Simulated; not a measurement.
# As2Se2Nb2, r2SCAN: a self-consistent calculation at fixed positions

Program: an electronic-structure code (development build), plane waves with its own PAW datasets. The cell is a known structure type with other elements put in, at an estimated volume. It was generated, and needn't be a real material.

## Input

Lengths are in Å, energies in eV and positions fractional. Keys for the starting density, mixing and convergence are left out.

```yaml
crystal:
  lattice:
    - [3.769723, 0.0, 0.0]
    - [0.0, 3.769723, 0.0]
    - [0.0, 0.0, 7.938411]
  atoms:
    - { symbol: As, position: [0.0, 0.0, 0.0] }
    - { symbol: As, position: [0.5, 0.5, 0.0] }
    - { symbol: Se, position: [0.5, 0.0, 0.6334] }
    - { symbol: Se, position: [0.0, 0.5, 0.3666] }
    - { symbol: Nb, position: [0.5, 0.0, 0.2888] }
    - { symbol: Nb, position: [0.0, 0.5, 0.7112] }
kpoints:
  mp_grid: { grid: [5, 5, 3], shift: [0.0, 0.0, 0.0] }
magnetization:
  spin_polarized: false
scf:
  occupations: { method: cold, width: 0.0187 }
  lower_state_search: "off"
hamiltonian:
  pseudopotentials: { kind: paw }
  xc: r2scan
basis:
  ecutwfc: 500
```

## Result

- Free energy: -29814.2616 eV per cell, -4969.0436 eV per atom (its zero depends on the PAW datasets)
- Energy extrapolated to zero smearing: -29814.2615 eV per cell
- Valence electrons: 88
- k-points at the start of the run: 12
- Spin: not polarised

Electrons near each atom are the smooth valence density's integral over a sphere (radii in Å: As 1.40, Se 1.40, Nb 1.40). The spheres may overlap, only waves up to 11 Å⁻¹ are summed, and the values aren't ionic charges.

| Atom | Electrons |
|---|---|
| As 1 | 14.14 |
| As 2 | 14.14 |
| Se 3 | 15.27 |
| Se 4 | 15.27 |
| Nb 5 | 11.18 |
| Nb 6 | 11.18 |

Long-wave Fourier components of the smooth valence density, as its integral over the cell times exp(-iG·r), in electrons:

| h k l | d, Å | Re | Im |
|---|---|---|---|
| 0 0 1 | 7.938 | 2.32 | 0.00 |
| 0 0 2 | 3.969 | 5.40 | 0.00 |
| 0 1 1 | 3.405 | 0.00 | 2.59 |
| 0 1 -1 | 3.405 | 0.00 | -2.59 |
| 1 0 1 | 3.405 | 0.00 | -2.59 |
| 1 0 -1 | 3.405 | 0.00 | 2.59 |
| 0 1 2 | 2.733 | 0.00 | -14.7 |
| 0 1 -2 | 2.733 | 0.00 | 14.7 |
| 1 0 2 | 2.733 | 0.00 | 14.7 |
| 1 0 -2 | 2.733 | 0.00 | -14.7 |
| 1 1 0 | 2.666 | -13.2 | 0.00 |
| 1 -1 0 | 2.666 | -13.2 | 0.00 |
| 0 0 3 | 2.646 | 42.1 | 0.00 |
| 1 1 1 | 2.527 | 33.3 | 0.00 |

This state isn't known to be the ground state.
